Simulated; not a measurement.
# Cu2Be4, a composed functional: a self-consistent calculation at fixed positions

Program: an electronic-structure code (development build), plane waves with its own PAW datasets. The cell is a known structure type with other elements put in, then strained and with its atoms displaced. It was generated, and needn't be a real material.

## Input

Lengths are in Å, energies in eV and positions fractional. Keys for the starting density, mixing and convergence are left out.

```yaml
crystal:
  lattice:
    - [0.07995, 2.835103, 3.061674]
    - [2.875071, -0.003671, 3.145294]
    - [2.855985, 2.899638, 0.015415]
  atoms:
    - { symbol: Cu, position: [0.990533, 0.022753, 0.985792] }
    - { symbol: Cu, position: [0.207049, 0.252556, 0.255802] }
    - { symbol: Be, position: [0.622258, 0.64611, 0.618885] }
    - { symbol: Be, position: [0.108331, 0.655658, 0.640504] }
    - { symbol: Be, position: [0.624386, 0.618734, 0.118896] }
    - { symbol: Be, position: [0.653953, 0.120012, 0.627999] }
kpoints:
  mp_grid: { grid: [3, 3, 3], shift: [0, 0, 0] }
magnetization:
  spin_polarized: false
scf:
  occupations: { method: methfessel_paxton, width: 0.038 }
hamiltonian:
  pseudopotentials: { kind: paw }
  xc:
    exchange: pbe
    correlation: pbe
    exx: { coeff: 0.395, omega: 0.281 }
basis:
  ecutwfc: 420
```

## Result

The hybrid ran on the mesh above. Its free energy and density were then corrected to a 6×5×5 mesh, by adding the change that a PBE run showed between the two meshes.

- Free energy: -13618.9051 eV per cell, -2269.8175 eV per atom (its zero depends on the PAW datasets)
- Valence electrons: 46
- k-points at the start of the run: 14
- Spin: not polarised

Electrons near each atom are the smooth valence density's integral over a sphere (radii in Å: Cu 1.40, Be 1.31). The spheres may overlap, only waves up to 11 Å⁻¹ are summed, and the values aren't ionic charges.

| Atom | Electrons |
|---|---|
| Cu 1 | 19.14 |
| Cu 2 | 19.12 |
| Be 3 | 2.60 |
| Be 4 | 2.71 |
| Be 5 | 2.63 |
| Be 6 | 2.66 |

Long-wave Fourier components of the smooth valence density, as the integral over the cell of the density times exp(-iG·r), in electrons:

| h k l | d, Å | Re | Im |
|---|---|---|---|
| 1 1 1 | 3.412 | 10.8 | 14.1 |
| 0 1 0 | 3.411 | 14.0 | -16.2 |
| 0 0 1 | 3.388 | 13.6 | -12.7 |
| 1 0 0 | 3.288 | 18.3 | -12.5 |
| 1 1 0 | 3.094 | 0.55 | -4.97 |
| 1 0 1 | 2.868 | 0.09 | -1.17 |
| 0 1 1 | 2.824 | -0.31 | 0.01 |
| 0 1 -1 | 2.128 | 23.7 | -2.58 |
| 1 2 1 | 2.122 | 23.6 | 0.74 |
| 2 1 1 | 2.079 | 22.2 | 6.24 |
| 1 0 -1 | 2.051 | 22.8 | 3.12 |
| 1 1 2 | 2.035 | 23.0 | 3.12 |
| 1 -1 0 | 1.990 | 22.2 | 5.50 |
| 1 2 0 | 1.862 | 7.89 | 8.02 |

This state isn't known to be the ground state.
